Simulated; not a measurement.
# Bi2Ba2S8B2, r2SCAN: a self-consistent calculation at fixed positions

Program: an electronic-structure code (development build), plane waves with its own PAW datasets. The cell is strained, with displaced atoms. It was generated, and needn't be a real material.

## Input

Lengths are in Å, energies in eV and positions fractional. Keys for the starting density, mixing and convergence are left out.

```yaml
crystal:
  lattice:
    - [0.004241, 6.361317, -0.020271]
    - [7.653706, -3.175569, 0.013975]
    - [1.549426, 0.025065, -7.52563]
  atoms:
    - { symbol: Bi, position: [0.459295, 0.909005, 0.261974] }
    - { symbol: Bi, position: [0.551597, 0.095817, 0.742667] }
    - { symbol: Ba, position: [0.813842, 0.634931, 0.692458] }
    - { symbol: Ba, position: [0.187101, 0.359255, 0.307234] }
    - { symbol: S, position: [0.339403, 0.686082, 0.547052] }
    - { symbol: S, position: [0.663691, 0.318444, 0.44484] }
    - { symbol: S, position: [0.962856, 0.932212, 0.316771] }
    - { symbol: S, position: [0.04022, 0.065425, 0.677972] }
    - { symbol: S, position: [0.624299, 0.726411, 0.064929] }
    - { symbol: S, position: [0.894631, 0.277406, 0.92871] }
    - { symbol: S, position: [0.394752, 0.274718, 0.935589] }
    - { symbol: S, position: [0.119752, 0.722385, 0.065581] }
    - { symbol: B, position: [0.895886, 0.796251, 0.158193] }
    - { symbol: B, position: [0.112726, 0.207097, 0.835092] }
kpoints:
  mp_grid: { grid: [3, 3, 3], shift: [0.0, 0.0, 0.5] }
magnetization:
  spin_polarized: false
scf:
  occupations: { method: fermi_dirac }
  lower_state_search: "off"
hamiltonian:
  pseudopotentials: { kind: paw }
  xc: r2scan
basis:
  ecutwfc: 500
```

## Result

- Free energy: -44325.8692 eV per cell, -3166.1335 eV per atom (its zero depends on the PAW datasets)
- Energy extrapolated to zero smearing: -44325.8692 eV per cell
- Valence electrons: 104
- k-points at the start of the run: 14
- Spin: not polarised

Electrons near each atom are the smooth valence density's integral over a sphere (radii in Å: Bi 1.40, Ba 1.40, S 1.32, B 1.15). The spheres may overlap, only waves up to 11 Å⁻¹ are summed, and the values aren't ionic charges.

| Atom | Electrons |
|---|---|
| Bi 1 | 12.64 |
| Bi 2 | 12.63 |
| Ba 3 | 7.29 |
| Ba 4 | 7.29 |
| S 5 | 5.29 |
| S 6 | 5.26 |
| S 7 | 5.55 |
| S 8 | 5.53 |
| S 9 | 5.50 |
| S 10 | 5.44 |
| S 11 | 5.45 |
| S 12 | 5.39 |
| B 13 | 3.27 |
| B 14 | 3.18 |

Long-wave Fourier components of the smooth valence density, as the integral over the cell of the density times exp(-iG·r), in electrons:

| h k l | d, Å | Re | Im |
|---|---|---|---|
| 0 0 1 | 7.526 | 0.17 | -0.12 |
| 0 1 0 | 7.499 | 14.9 | -0.37 |
| 0 1 1 | 5.944 | 15.7 | -0.37 |
| 1 0 0 | 5.856 | -9.74 | 0.75 |
| 1 -1 0 | 5.856 | -9.10 | -0.04 |
| 0 1 -1 | 4.847 | -15.0 | 0.24 |
| 1 0 1 | 4.824 | -8.27 | 0.47 |
| 1 -1 -1 | 4.794 | -8.56 | 0.11 |
| 1 -1 1 | 4.467 | 12.5 | -0.58 |
| 1 0 -1 | 4.444 | 11.9 | -0.12 |
| 1 1 0 | 3.931 | -10.2 | 0.41 |
| 1 -2 0 | 3.931 | -9.46 | 0.41 |
| 0 0 2 | 3.763 | -16.8 | 0.77 |
| 0 2 0 | 3.750 | -10.6 | 0.02 |

This state isn't known to be the ground state.
